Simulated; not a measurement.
# Na2Al2H8, a composed functional: a self-consistent calculation at fixed positions

Program: an electronic-structure code (development build), plane waves with its own PAW datasets. The cell is strained, with displaced atoms. It was generated, and needn't be a real material.

## Input

Lengths are in Å, energies in eV and positions fractional. Keys for the starting density, mixing and convergence are left out.

```yaml
crystal:
  lattice:
    - [-0.001238, 4.827897, 0.001234]
    - [4.821917, -0.001238, -0.050718]
    - [2.465782, 2.411981, -5.295669]
  atoms:
    - { symbol: Na, position: [0.368322, 0.137591, 0.751953] }
    - { symbol: Na, position: [0.616026, 0.875227, 0.248677] }
    - { symbol: Al, position: [0.878914, 0.640175, 0.735294] }
    - { symbol: Al, position: [0.128667, 0.390545, 0.248652] }
    - { symbol: H, position: [0.631697, 0.302151, 0.922321] }
    - { symbol: H, position: [0.810512, 0.451734, 0.410918] }
    - { symbol: H, position: [0.941857, 0.79511, 0.922541] }
    - { symbol: H, position: [0.285884, 0.130655, 0.420407] }
    - { symbol: H, position: [0.368395, 0.697072, 0.082907] }
    - { symbol: H, position: [0.197037, 0.565217, 0.580524] }
    - { symbol: H, position: [0.053606, 0.222199, 0.083675] }
    - { symbol: H, position: [0.724806, 0.862376, 0.584485] }
kpoints:
  mp_grid: { grid: [4, 4, 4], shift: [0.0, 0.0, 0.5] }
magnetization:
  spin_polarized: false
scf:
  occupations: { method: methfessel_paxton, width: 0.0881 }
  lower_state_search: "off"
hamiltonian:
  pseudopotentials: { kind: paw }
  xc: { exchange: rpbe, correlation: pbe }
basis:
  ecutwfc: 420
```

## Result

- Free energy: -4187.9525 eV per cell, -348.9960 eV per atom (its zero depends on the PAW datasets)
- Energy extrapolated to zero smearing: -4187.9525 eV per cell
- Valence electrons: 32
- k-points at the start of the run: 32
- Spin: not polarised

Electrons near each atom are the smooth valence density's integral over a sphere (radii in Å: Na 1.40, Al 1.40, H 0.66). The spheres may overlap, only waves up to 11 Å⁻¹ are summed, and the values aren't ionic charges.

| Atom | Electrons |
|---|---|
| Na 1 | 8.29 |
| Na 2 | 8.31 |
| Al 3 | 2.48 |
| Al 4 | 2.49 |
| H 5 | 0.70 |
| H 6 | 0.73 |
| H 7 | 0.69 |
| H 8 | 0.70 |
| H 9 | 0.74 |
| H 10 | 0.73 |
| H 11 | 0.70 |
| H 12 | 0.75 |

Long-wave Fourier components of the smooth valence density, as the integral over the cell of the density times exp(-iG·r), in electrons:

| h k l | d, Å | Re | Im |
|---|---|---|---|
| 0 0 1 | 5.270 | 0.09 | -0.09 |
| 0 1 1 | 4.420 | 8.58 | -0.41 |
| 1 0 0 | 4.390 | -8.05 | -0.55 |
| 1 0 1 | 4.388 | 7.70 | 0.50 |
| 0 1 0 | 4.350 | 7.69 | -0.16 |
| 1 -1 0 | 3.412 | 0.48 | 0.02 |
| 1 1 1 | 3.411 | -0.70 | 0.05 |
| 1 -1 -1 | 2.884 | -13.8 | -1.22 |
| 1 1 2 | 2.882 | 14.0 | 0.14 |
| 0 1 2 | 2.868 | -6.90 | 0.45 |
| 1 -1 1 | 2.845 | 13.9 | 1.42 |
| 1 1 0 | 2.845 | -13.8 | -0.01 |
| 1 0 -1 | 2.841 | -7.77 | -0.44 |
| 1 0 2 | 2.840 | 7.92 | 0.33 |

This state isn't known to be the ground state.
